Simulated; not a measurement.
# Ag6Y2BaS2, r2SCAN: a self-consistent calculation at fixed positions

Program: an electronic-structure code (development build), plane waves with its own PAW datasets. The cell is a stack of two films. It was generated, and needn't be a real material.

## Input

Lengths are in Å, energies in eV and positions fractional. Keys for the starting density, mixing and convergence are left out.

```yaml
crystal:
  lattice:
    - [4.480525, 0.11348, -0.043065]
    - [-2.353677, -4.710035, 0.001437]
    - [-0.12035, 0.056193, 12.318161]
  atoms:
    - { symbol: Ag, position: [0.390218, 0.817097, 0.166879] }
    - { symbol: Ag, position: [0.123712, 0.355648, 0.408171] }
    - { symbol: Ag, position: [0.699916, 0.577568, 0.075777] }
    - { symbol: Ag, position: [0.606308, 0.18354, 0.341363] }
    - { symbol: "Y", position: [0.029508, 0.140967, 0.115279] }
    - { symbol: "Y", position: [0.833632, 0.804366, 0.372243] }
    - { symbol: Ba, position: [0.359202, 0.067053, 0.56631] }
    - { symbol: Ag, position: [0.769858, 0.785877, 0.854402] }
    - { symbol: Ag, position: [0.080224, 0.420905, 0.737294] }
    - { symbol: S, position: [0.783385, 0.764901, 0.680153] }
    - { symbol: S, position: [0.000199, 0.393416, 0.90779] }
kpoints:
  mp_grid: { grid: [5, 4, 2], shift: [0.0, 0.0, 0.0] }
magnetization:
  spin_polarized: false
scf:
  occupations: { method: fermi_dirac }
  lower_state_search: "off"
hamiltonian:
  pseudopotentials: { kind: paw }
  xc: r2scan
basis:
  ecutwfc: 500
```

## Result

- Free energy: -61117.3022 eV per cell, -5556.1184 eV per atom (its zero depends on the PAW datasets)
- Energy extrapolated to zero smearing: -61117.2094 eV per cell
- Valence electrons: 158
- k-points at the start of the run: 22
- Spin: not polarised

Electrons near each atom are the smooth valence density's integral over a sphere (radii in Å: Ag 1.40, Y 1.40, Ba 1.40, S 1.32). The spheres may overlap, only waves up to 11 Å⁻¹ are summed, and the values aren't ionic charges.

| Atom | Electrons |
|---|---|
| Ag 1 | 18.29 |
| Ag 2 | 18.58 |
| Ag 3 | 18.20 |
| Ag 4 | 18.59 |
| Y 5 | 8.90 |
| Y 6 | 9.00 |
| Ba 7 | 7.50 |
| Ag 8 | 18.16 |
| Ag 9 | 18.21 |
| S 10 | 5.55 |
| S 11 | 5.45 |

Long-wave Fourier components of the smooth valence density, as its integral over the cell times exp(-iG·r), in electrons:

| h k l | d, Å | Re | Im |
|---|---|---|---|
| 0 0 1 | 12.316 | 4.39 | -19.3 |
| 0 0 2 | 6.158 | -15.4 | 11.7 |
| 0 1 0 | 4.649 | -11.2 | 3.24 |
| 0 1 -1 | 4.363 | 0.64 | 44.7 |
| 0 1 1 | 4.335 | -14.8 | 16.2 |
| 1 -1 0 | 4.114 | 4.13 | 18.5 |
| 0 0 3 | 4.105 | -3.29 | -43.3 |
| 1 0 0 | 3.957 | 9.00 | 15.4 |
| 1 -1 -1 | 3.918 | 21.8 | -17.2 |
| 1 -1 1 | 3.886 | 7.22 | 9.64 |
| 1 0 -1 | 3.791 | -1.48 | -6.92 |
| 1 0 1 | 3.744 | -6.53 | 42.2 |
| 0 1 -2 | 3.728 | -19.9 | -3.78 |
| 0 1 2 | 3.693 | 14.3 | -4.24 |

This state isn't known to be the ground state.
